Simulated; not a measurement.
# Bi6Eu4, a composed functional: a self-consistent calculation at fixed positions

Program: an electronic-structure code (development build), plane waves with its own PAW datasets. The cell is a known structure type with other elements put in, at an estimated volume. It was generated, and needn't be a real material.

## Input

Lengths are in Å, energies in eV and positions fractional. Keys for the starting density, mixing and convergence are left out.

```yaml
crystal:
  lattice:
    - [3.56063285, -2.43162663, -6.28967119]
    - [-3.56063285, 6.74335108, 0.0]
    - [4.60518128, 2.43162663, 6.28967119]
  atoms:
    - { symbol: Bi, position: [0.5, 0.95, 0.75] }
    - { symbol: Bi, position: [0.8, 0.55, 0.75] }
    - { symbol: Bi, position: [0.2, 0.25, 0.75] }
    - { symbol: Bi, position: [0.5, 0.05, 0.25] }
    - { symbol: Bi, position: [0.2, 0.45, 0.25] }
    - { symbol: Bi, position: [0.8, 0.75, 0.25] }
    - { symbol: Eu, position: [0.7, 0.35, 0.05] }
    - { symbol: Eu, position: [0.3, 0.15, 0.45] }
    - { symbol: Eu, position: [0.3, 0.65, 0.95] }
    - { symbol: Eu, position: [0.7, 0.85, 0.55] }
kpoints:
  mp_grid: { grid: [3, 3, 3], shift: [0.0, 0.0, 0.0] }
magnetization:
  spin_polarized: false
scf:
  occupations: { method: fermi_dirac }
  lower_state_search: "off"
hamiltonian:
  pseudopotentials: { kind: paw }
  xc:
    exchange: { pbe: { weight: 1.0, kappa: 1.16, mu: 0.265 } }
    correlation: pbe
basis:
  ecutwfc: 420
```

## Result

- Free energy: -110208.4851 eV per cell, -11020.8485 eV per atom (its zero depends on the PAW datasets)
- Energy extrapolated to zero smearing: -110207.4034 eV per cell
- Valence electrons: 158
- k-points at the start of the run: 6
- Spin: not polarised

Electrons near each atom are the smooth valence density's integral over a sphere (radii in Å: Bi 1.40, Eu 1.40). The spheres may overlap, only waves up to 11 Å⁻¹ are summed, and the values aren't ionic charges.

| Atom | Electrons |
|---|---|
| Bi 1 | 13.00 |
| Bi 2 | 13.00 |
| Bi 3 | 13.00 |
| Bi 4 | 13.00 |
| Bi 5 | 13.00 |
| Bi 6 | 13.00 |
| Eu 7 | 14.88 |
| Eu 8 | 14.88 |
| Eu 9 | 14.88 |
| Eu 10 | 14.88 |

Long-wave Fourier components of the smooth valence density, as its integral over the cell times exp(-iG·r), in electrons:

| h k l | d, Å | Re | Im |
|---|---|---|---|
| 0 1 -1 | 5.562 | -26.6 | 0.00 |
| 1 -1 -1 | 5.562 | -26.6 | 0.00 |
| 1 0 0 | 5.562 | -26.6 | 0.00 |
| 1 0 -2 | 4.065 | -30.8 | 0.00 |
| 1 -1 1 | 4.065 | -30.8 | 0.00 |
| 0 1 1 | 4.065 | -30.8 | 0.00 |
| 1 1 -1 | 3.813 | 17.9 | 0.00 |
| 1 -2 0 | 3.813 | 17.9 | 0.00 |
| 2 -1 -1 | 3.813 | 17.9 | 0.00 |
| 0 0 2 | 3.439 | -19.3 | 0.00 |
| 1 1 -2 | 3.335 | 43.8 | 0.00 |
| 1 1 0 | 3.335 | -43.8 | 0.00 |
| 1 -2 1 | 3.335 | -43.8 | 0.00 |
| 1 -2 -1 | 3.335 | 43.8 | 0.00 |

This state isn't known to be the ground state.
